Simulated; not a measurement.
# Cd2Cu2F8Ca, r2SCAN: a self-consistent calculation at fixed positions

Program: an electronic-structure code (development build), plane waves with its own PAW datasets. The cell is a crystal's, with a point defect. It was generated, and needn't be a real material.

## Input

Lengths are in Å, energies in eV and positions fractional. Keys for the starting density, mixing and convergence are left out.

```yaml
crystal:
  lattice:
    - [-0.078984, 5.77446, -0.039083]
    - [5.591257, -0.078984, 0.07734]
    - [2.681235, 2.885588, -5.300703]
  atoms:
    - { symbol: Cd, position: [0.255726, 0.257196, 0.497461] }
    - { symbol: Cd, position: [0.744331, 0.748915, 0.508239] }
    - { symbol: Cu, position: [0.506225, 0.004908, 0.001193] }
    - { symbol: Cu, position: [0.998632, 0.483712, 0.998123] }
    - { symbol: F, position: [0.821884, 0.336212, 0.731619] }
    - { symbol: F, position: [0.307236, 0.432612, 0.762322] }
    - { symbol: F, position: [0.456807, 0.94312, 0.750069] }
    - { symbol: F, position: [0.940464, 0.808701, 0.750858] }
    - { symbol: F, position: [0.702992, 0.559677, 0.244878] }
    - { symbol: F, position: [0.183753, 0.692806, 0.253384] }
    - { symbol: F, position: [0.057697, 0.19773, 0.24561] }
    - { symbol: F, position: [0.571441, 0.059973, 0.251601] }
    - { symbol: Ca, position: [0.042689, 0.042647, 0.980051] }
kpoints:
  mp_grid: { grid: [4, 4, 4], shift: [0.5, 0.5, 0.5] }
magnetization:
  spin_polarized: false
scf:
  occupations: { method: fermi_dirac, width: 0.0111 }
  lower_state_search: "off"
hamiltonian:
  pseudopotentials: { kind: paw }
  xc: r2scan
basis:
  ecutwfc: 500
```

## Result

- Free energy: -38102.5814 eV per cell, -2930.9678 eV per atom (its zero depends on the PAW datasets)
- Energy extrapolated to zero smearing: -38102.5797 eV per cell
- Valence electrons: 144
- k-points at the start of the run: 32
- Spin: not polarised

Electrons near each atom are the smooth valence density's integral over a sphere (radii in Å: Cd 1.40, Cu 1.40, F 0.96, Ca 1.40). The spheres may overlap, only waves up to 11 Å⁻¹ are summed, and the values aren't ionic charges.

| Atom | Electrons |
|---|---|
| Cd 1 | 18.38 |
| Cd 2 | 18.38 |
| Cu 3 | 18.67 |
| Cu 4 | 18.87 |
| F 5 | 6.70 |
| F 6 | 6.76 |
| F 7 | 6.72 |
| F 8 | 6.70 |
| F 9 | 6.71 |
| F 10 | 6.70 |
| F 11 | 6.73 |
| F 12 | 6.71 |
| Ca 13 | 8.71 |

Long-wave Fourier components of the smooth valence density, as its integral over the cell times exp(-iG·r), in electrons:

| h k l | d, Å | Re | Im |
|---|---|---|---|
| 0 0 1 | 5.318 | 7.83 | 1.60 |
| 1 0 1 | 5.102 | 7.71 | -1.48 |
| 1 0 0 | 5.045 | 7.54 | -0.01 |
| 0 1 0 | 5.004 | 5.54 | -4.25 |
| 0 1 1 | 4.891 | 6.91 | -3.96 |
| 1 -1 0 | 4.071 | -2.52 | 2.03 |
| 1 1 1 | 3.961 | -2.31 | -5.64 |
| 1 -1 1 | 3.280 | -50.8 | 3.33 |
| 1 1 0 | 3.193 | -54.8 | -3.10 |
| 1 -1 -1 | 3.188 | -50.6 | -0.58 |
| 1 1 2 | 3.161 | -52.2 | -1.63 |
| 1 0 2 | 3.039 | 7.67 | -0.80 |
| 0 1 -1 | 3.032 | 6.78 | -3.16 |
| 1 0 -1 | 3.003 | 6.31 | -2.00 |

This state isn't known to be the ground state.
